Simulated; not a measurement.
# ScPd3B, a composed functional: a self-consistent calculation at fixed positions

Program: an electronic-structure code (development build), plane waves with its own PAW datasets. The cell is a known structure type with other elements put in, then strained and with its atoms displaced. It was generated, and needn't be a real material.

## Input

Lengths are in Å, energies in eV and positions fractional. Keys for the starting density, mixing and convergence are left out.

```yaml
crystal:
  lattice:
    - [4.159297, 0.005861, 0.072896]
    - [0.005861, 4.201746, -0.017125]
    - [0.072896, -0.017125, 4.217949]
  atoms:
    - { symbol: Sc, position: [0.071822, 0.005448, 0.001904] }
    - { symbol: Pd, position: [0.036386, 0.457701, 0.48379] }
    - { symbol: Pd, position: [0.468261, 0.021336, 0.530082] }
    - { symbol: Pd, position: [0.538237, 0.475389, 0.975937] }
    - { symbol: B, position: [0.535892, 0.523575, 0.480209] }
kpoints:
  mp_grid: { grid: [4, 4, 4], shift: [0.0, 0.0, 0.5] }
magnetization:
  spin_polarized: false
scf:
  occupations: { method: fermi_dirac, width: 0.0167 }
  lower_state_search: "off"
hamiltonian:
  pseudopotentials: { kind: paw }
  xc: { exchange: { rpw86: 0.33, pbe: 0.67 }, correlation: lyp }
basis:
  ecutwfc: 420
```

## Result

- Free energy: -23255.9652 eV per cell, -4651.1930 eV per atom (its zero depends on the PAW datasets)
- Energy extrapolated to zero smearing: -23255.9639 eV per cell
- Valence electrons: 68
- k-points at the start of the run: 32
- Spin: not polarised

Electrons near each atom are the smooth valence density's integral over a sphere (radii in Å: Sc 1.40, Pd 1.40, B 1.15). The spheres may overlap, only waves up to 11 Å⁻¹ are summed, and the values aren't ionic charges.

| Atom | Electrons |
|---|---|
| Sc 1 | 9.54 |
| Pd 2 | 17.61 |
| Pd 3 | 17.64 |
| Pd 4 | 17.56 |
| B 5 | 3.26 |

Long-wave Fourier components of the smooth valence density, as its integral over the cell times exp(-iG·r), in electrons:

| h k l | d, Å | Re | Im |
|---|---|---|---|
| 0 0 1 | 4.216 | -8.18 | 3.05 |
| 0 1 0 | 4.202 | -7.77 | -7.85 |
| 1 0 0 | 4.157 | -8.72 | -5.69 |
| 1 0 1 | 3.013 | -4.58 | -0.34 |
| 0 1 -1 | 2.988 | -4.23 | 0.63 |
| 0 1 1 | 2.964 | -3.67 | 4.01 |
| 1 1 0 | 2.960 | -4.84 | -5.66 |
| 1 -1 0 | 2.951 | -3.39 | -5.36 |
| 1 0 -1 | 2.910 | -4.05 | 9.29 |
| 1 -1 1 | 2.453 | 31.5 | -6.82 |
| 1 1 1 | 2.444 | 32.2 | -1.46 |
| 1 1 -1 | 2.401 | 31.3 | -2.34 |
| 1 -1 -1 | 2.384 | 27.5 | -7.22 |
| 0 0 2 | 2.108 | 27.7 | 1.11 |

This state isn't known to be the ground state.
